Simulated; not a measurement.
# Ru6Y2B4, r2SCAN: a self-consistent calculation at fixed positions

Program: an electronic-structure code (development build), plane waves with its own PAW datasets. The cell is a crystal's, with a point defect. It was generated, and needn't be a real material.

## Input

Lengths are in Å, energies in eV and positions fractional. Keys for the starting density, mixing and convergence are left out.

```yaml
crystal:
  lattice:
    - [5.674141, 0.027196, -0.015992]
    - [-2.822352, 4.931823, 3.178253]
    - [-0.017669, 0.042346, 6.274133]
  atoms:
    - { symbol: Ru, position: [0.963025, 0.964589, 0.00568] }
    - { symbol: "Y", position: [0.95452, 0.98312, 0.507223] }
    - { symbol: B, position: [0.358295, 0.669415, 0.149471] }
    - { symbol: B, position: [0.327414, 0.655738, 0.686157] }
    - { symbol: B, position: [0.636185, 0.345452, 0.341088] }
    - { symbol: B, position: [0.69042, 0.334568, 0.868608] }
    - { symbol: Ru, position: [0.483775, 0.011106, 0.222052] }
    - { symbol: Ru, position: [0.529933, 0.007999, 0.760622] }
    - { symbol: Ru, position: [0.512408, 0.541393, 0.989811] }
    - { symbol: Ru, position: [0.534541, 0.538529, 0.483234] }
    - { symbol: Ru, position: [0.985291, 0.488535, 0.004851] }
    - { symbol: "Y", position: [0.963699, 0.482169, 0.488984] }
kpoints:
  mp_grid: { grid: [4, 4, 4], shift: [0.0, 0.5, 0.0] }
magnetization:
  spin_polarized: false
scf:
  occupations: { method: fermi_dirac }
  lower_state_search: "off"
hamiltonian:
  pseudopotentials: { kind: paw }
  xc: r2scan
basis:
  ecutwfc: 500
```

## Result

- Free energy: -43687.6490 eV per cell, -3640.6374 eV per atom (its zero depends on the PAW datasets)
- Energy extrapolated to zero smearing: -43687.5036 eV per cell
- Valence electrons: 130
- k-points at the start of the run: 32
- Spin: not polarised

Electrons near each atom are the smooth valence density's integral over a sphere (radii in Å: Ru 1.40, Y 1.40, B 1.15). The spheres may overlap, only waves up to 11 Å⁻¹ are summed, and the values aren't ionic charges.

| Atom | Electrons |
|---|---|
| Ru 1 | 14.72 |
| Y 2 | 8.85 |
| B 3 | 3.10 |
| B 4 | 2.80 |
| B 5 | 2.99 |
| B 6 | 3.19 |
| Ru 7 | 15.23 |
| Ru 8 | 15.35 |
| Ru 9 | 15.49 |
| Ru 10 | 15.35 |
| Ru 11 | 15.36 |
| Y 12 | 9.55 |

Long-wave Fourier components of the smooth valence density, as the integral over the cell of the density times exp(-iG·r), in electrons:

| h k l | d, Å | Re | Im |
|---|---|---|---|
| 0 1 1 | 5.324 | 2.42 | 3.80 |
| 0 0 1 | 5.259 | 14.3 | -1.44 |
| 1 0 0 | 4.937 | -15.2 | 13.4 |
| 0 1 0 | 4.924 | -4.33 | 6.87 |
| 1 -1 0 | 4.896 | -3.94 | 2.71 |
| 1 -1 -1 | 4.220 | 1.02 | 2.26 |
| 1 0 1 | 4.196 | 3.84 | -1.10 |
| 1 1 1 | 3.220 | -5.46 | 3.69 |
| 1 -2 -1 | 3.207 | 10.4 | -5.08 |
| 1 0 -1 | 3.201 | 8.96 | -1.09 |
| 1 -1 1 | 3.168 | -6.57 | 0.63 |
| 0 1 2 | 3.137 | -34.1 | -0.14 |
| 0 2 1 | 2.925 | 9.60 | 1.67 |
| 0 1 -1 | 2.892 | 2.32 | 0.46 |

This state isn't known to be the ground state.
